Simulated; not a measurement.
# Ni2Ti2O6, r2SCAN: a self-consistent calculation at fixed positions

Program: an electronic-structure code (development build), plane waves with its own PAW datasets. The cell is a known structure type with other elements put in, at an estimated volume. It was generated, and needn't be a real material.

## Input

Lengths are in Å, energies in eV and positions fractional. Keys for the starting density, mixing and convergence are left out.

```yaml
crystal:
  lattice:
    - [2.5165922, 4.35886547, 0.0]
    - [-2.5165922, 4.35886547, 0.0]
    - [0.0, -2.90590702, 4.64048833]
  atoms:
    - { symbol: Ni, position: [0.3565, 0.3565, 0.0695] }
    - { symbol: Ni, position: [0.6435, 0.6435, 0.9305] }
    - { symbol: Ti, position: [0.14696, 0.14696, 0.44088] }
    - { symbol: Ti, position: [0.85304, 0.85304, 0.55912] }
    - { symbol: O, position: [0.56343, 0.95053, 0.73437] }
    - { symbol: O, position: [0.22041, 0.56343, 0.73437] }
    - { symbol: O, position: [0.95053, 0.22041, 0.73437] }
    - { symbol: O, position: [0.43657, 0.04947, 0.26563] }
    - { symbol: O, position: [0.77959, 0.43657, 0.26563] }
    - { symbol: O, position: [0.04947, 0.77959, 0.26563] }
kpoints:
  mp_grid: { grid: [4, 4, 4], shift: [0.0, 0.0, 0.5] }
magnetization:
  spin_polarized: false
scf:
  occupations: { method: fermi_dirac }
  lower_state_search: "off"
hamiltonian:
  pseudopotentials: { kind: paw }
  xc: r2scan
basis:
  ecutwfc: 500
```

## Result

- Free energy: -20116.7799 eV per cell, -2011.6780 eV per atom (its zero depends on the PAW datasets)
- Energy extrapolated to zero smearing: -20116.5974 eV per cell
- Valence electrons: 96
- k-points at the start of the run: 12
- Spin: not polarised

Electrons near each atom are the smooth valence density's integral over a sphere (radii in Å: Ni 1.38, Ti 1.40, O 0.95). The spheres may overlap, only waves up to 11 Å⁻¹ are summed, and the values aren't ionic charges.

| Atom | Electrons |
|---|---|
| Ni 1 | 17.48 |
| Ni 2 | 17.48 |
| Ti 3 | 12.22 |
| Ti 4 | 12.22 |
| O 5 | 5.77 |
| O 6 | 5.77 |
| O 7 | 5.77 |
| O 8 | 5.77 |
| O 9 | 5.77 |
| O 10 | 5.77 |

Long-wave Fourier components of the smooth valence density, as its integral over the cell times exp(-iG·r), in electrons:

| h k l | d, Å | Re | Im |
|---|---|---|---|
| 0 0 1 | 4.641 | 7.91 | 0.00 |
| 0 1 0 | 4.160 | -6.00 | 0.00 |
| 1 1 -1 | 4.160 | -6.00 | 0.00 |
| 1 0 0 | 4.160 | -6.00 | 0.00 |
| 0 1 -1 | 3.694 | -14.3 | 0.00 |
| 1 1 0 | 3.694 | -14.3 | 0.00 |
| 1 0 -1 | 3.694 | -14.3 | 0.00 |
| 0 1 1 | 2.720 | -32.0 | 0.00 |
| 1 1 -2 | 2.720 | -32.0 | 0.00 |
| 1 0 1 | 2.720 | -32.0 | 0.00 |
| 1 2 -1 | 2.517 | 25.7 | 0.00 |
| 1 -1 0 | 2.517 | 25.7 | 0.00 |
| 2 1 -1 | 2.517 | 25.7 | 0.00 |
| 0 1 -2 | 2.346 | 2.54 | 0.00 |

This state isn't known to be the ground state.
